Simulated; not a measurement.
# F6YCs2Na, PBE: a self-consistent calculation at fixed positions

Program: an electronic-structure code (development build), plane waves with its own PAW datasets. The cell is strained, with displaced atoms. It was generated, and needn't be a real material.

## Input

Lengths are in Å, energies in eV and positions fractional. Keys for the starting density, mixing and convergence are left out.

```yaml
crystal:
  lattice:
    - [-0.025214, 4.576155, 4.555078]
    - [4.566147, -0.009899, 4.539764]
    - [4.570164, 4.564857, -0.013917]
  atoms:
    - { symbol: F, position: [0.767825, 0.241895, 0.245296] }
    - { symbol: F, position: [0.276612, 0.750299, 0.252869] }
    - { symbol: F, position: [0.242911, 0.741513, 0.774143] }
    - { symbol: F, position: [0.736972, 0.22303, 0.778422] }
    - { symbol: F, position: [0.260066, 0.243196, 0.739164] }
    - { symbol: F, position: [0.76886, 0.748507, 0.225732] }
    - { symbol: "Y", position: [0.016387, 0.974358, 0.006559] }
    - { symbol: Cs, position: [0.256515, 0.247899, 0.247443] }
    - { symbol: Cs, position: [0.744805, 0.74337, 0.751967] }
    - { symbol: Na, position: [0.499762, 0.487381, 0.506291] }
kpoints:
  mp_grid: { grid: [4, 4, 4], shift: [0.5, 0.0, 0.0] }
magnetization:
  spin_polarized: false
scf:
  occupations: { method: fermi_dirac }
  lower_state_search: "off"
hamiltonian:
  pseudopotentials: { kind: paw }
  xc: pbe
basis:
  ecutwfc: 420
```

## Result

- Free energy: -21543.0397 eV per cell, -2154.3040 eV per atom (its zero depends on the PAW datasets)
- Energy extrapolated to zero smearing: -21543.0397 eV per cell
- Valence electrons: 80
- k-points at the start of the run: 32
- Spin: not polarised

Electrons near each atom are the smooth valence density's integral over a sphere (radii in Å: F 0.96, Y 1.40, Cs 1.40, Na 1.40). The spheres may overlap, only waves up to 11 Å⁻¹ are summed, and the values aren't ionic charges.

| Atom | Electrons |
|---|---|
| F 1 | 6.69 |
| F 2 | 6.69 |
| F 3 | 6.71 |
| F 4 | 6.69 |
| F 5 | 6.69 |
| F 6 | 6.71 |
| Y 7 | 8.89 |
| Cs 8 | 6.70 |
| Cs 9 | 6.70 |
| Na 10 | 8.43 |

Long-wave Fourier components of the smooth valence density, as its integral over the cell times exp(-iG·r), in electrons:

| h k l | d, Å | Re | Im |
|---|---|---|---|
| 1 0 0 | 5.297 | -0.59 | -0.81 |
| 0 0 1 | 5.280 | 3.13 | -0.14 |
| 0 1 0 | 5.273 | 1.23 | 0.68 |
| 1 1 1 | 5.258 | -0.98 | -0.13 |
| 0 1 1 | 4.581 | 17.1 | 2.57 |
| 1 0 1 | 4.575 | 17.2 | -0.47 |
| 1 1 0 | 4.554 | 16.9 | 2.40 |
| 1 -1 0 | 3.245 | 7.83 | -1.14 |
| 1 0 -1 | 3.240 | 8.11 | 2.52 |
| 1 1 2 | 3.230 | 8.02 | 4.85 |
| 2 1 1 | 3.228 | 8.20 | 0.72 |
| 0 1 -1 | 3.227 | 8.01 | 2.34 |
| 1 2 1 | 3.219 | 7.46 | 1.57 |
| 1 -1 -1 | 2.769 | -4.09 | -0.89 |

This state isn't known to be the ground state.
